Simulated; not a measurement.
# Au2Cd2, r2SCAN: a self-consistent calculation at fixed positions

Program: an electronic-structure code (development build), plane waves with its own PAW datasets. The cell is a crystal's, with a point defect. It was generated, and needn't be a real material.

## Input

Lengths are in Å, energies in eV and positions fractional. Keys for the starting density, mixing and convergence are left out.

```yaml
crystal:
  lattice:
    - [6.650981, 0.058295, 0.021083]
    - [0.029147, 3.359089, -0.059259]
    - [0.010541, -0.059259, 3.388709]
  atoms:
    - { symbol: Au, position: [0.974134, 0.925895, 0.984062] }
    - { symbol: Cd, position: [0.453973, 0.027301, 0.956569] }
    - { symbol: Cd, position: [0.294109, 0.548835, 0.470602] }
    - { symbol: Au, position: [0.774406, 0.383075, 0.482672] }
kpoints:
  mp_grid: { grid: [3, 5, 5], shift: [0.0, 0.0, 0.0] }
magnetization:
  spin_polarized: false
scf:
  occupations: { method: fermi_dirac, width: 0.0337 }
  lower_state_search: "off"
hamiltonian:
  pseudopotentials: { kind: paw }
  xc: r2scan
basis:
  ecutwfc: 500
```

## Result

- Free energy: -42862.4050 eV per cell, -10715.6012 eV per atom (its zero depends on the PAW datasets)
- Energy extrapolated to zero smearing: -42862.4047 eV per cell
- Valence electrons: 78
- k-points at the start of the run: 38
- Spin: not polarised

Electrons near each atom are the smooth valence density's integral over a sphere (radii in Å: Au 1.40, Cd 1.40). The spheres may overlap, only waves up to 11 Å⁻¹ are summed, and the values aren't ionic charges.

| Atom | Electrons |
|---|---|
| Au 1 | 17.89 |
| Cd 2 | 18.96 |
| Cd 3 | 18.96 |
| Au 4 | 17.89 |

Long-wave Fourier components of the smooth valence density, as its integral over the cell times exp(-iG·r), in electrons:

| h k l | d, Å | Re | Im |
|---|---|---|---|
| 1 0 0 | 6.650 | -2.94 | -3.03 |
| 0 0 1 | 3.387 | -0.28 | 1.14 |
| 0 1 0 | 3.357 | 2.42 | -0.96 |
| 2 0 0 | 3.325 | -0.26 | 23.4 |
| 1 0 1 | 3.026 | 0.76 | -2.52 |
| 1 1 0 | 3.018 | 10.1 | 6.73 |
| 1 0 -1 | 3.010 | 1.26 | 1.16 |
| 1 -1 0 | 2.976 | -10.3 | -3.45 |
| 0 1 -1 | 2.428 | 36.6 | -1.35 |
| 2 1 0 | 2.384 | 32.2 | 6.25 |
| 2 0 1 | 2.381 | 35.0 | 6.33 |
| 2 0 -1 | 2.365 | 35.9 | -5.76 |
| 0 1 1 | 2.344 | 35.3 | 11.3 |
| 2 -1 0 | 2.342 | 32.0 | -4.18 |

This state isn't known to be the ground state.
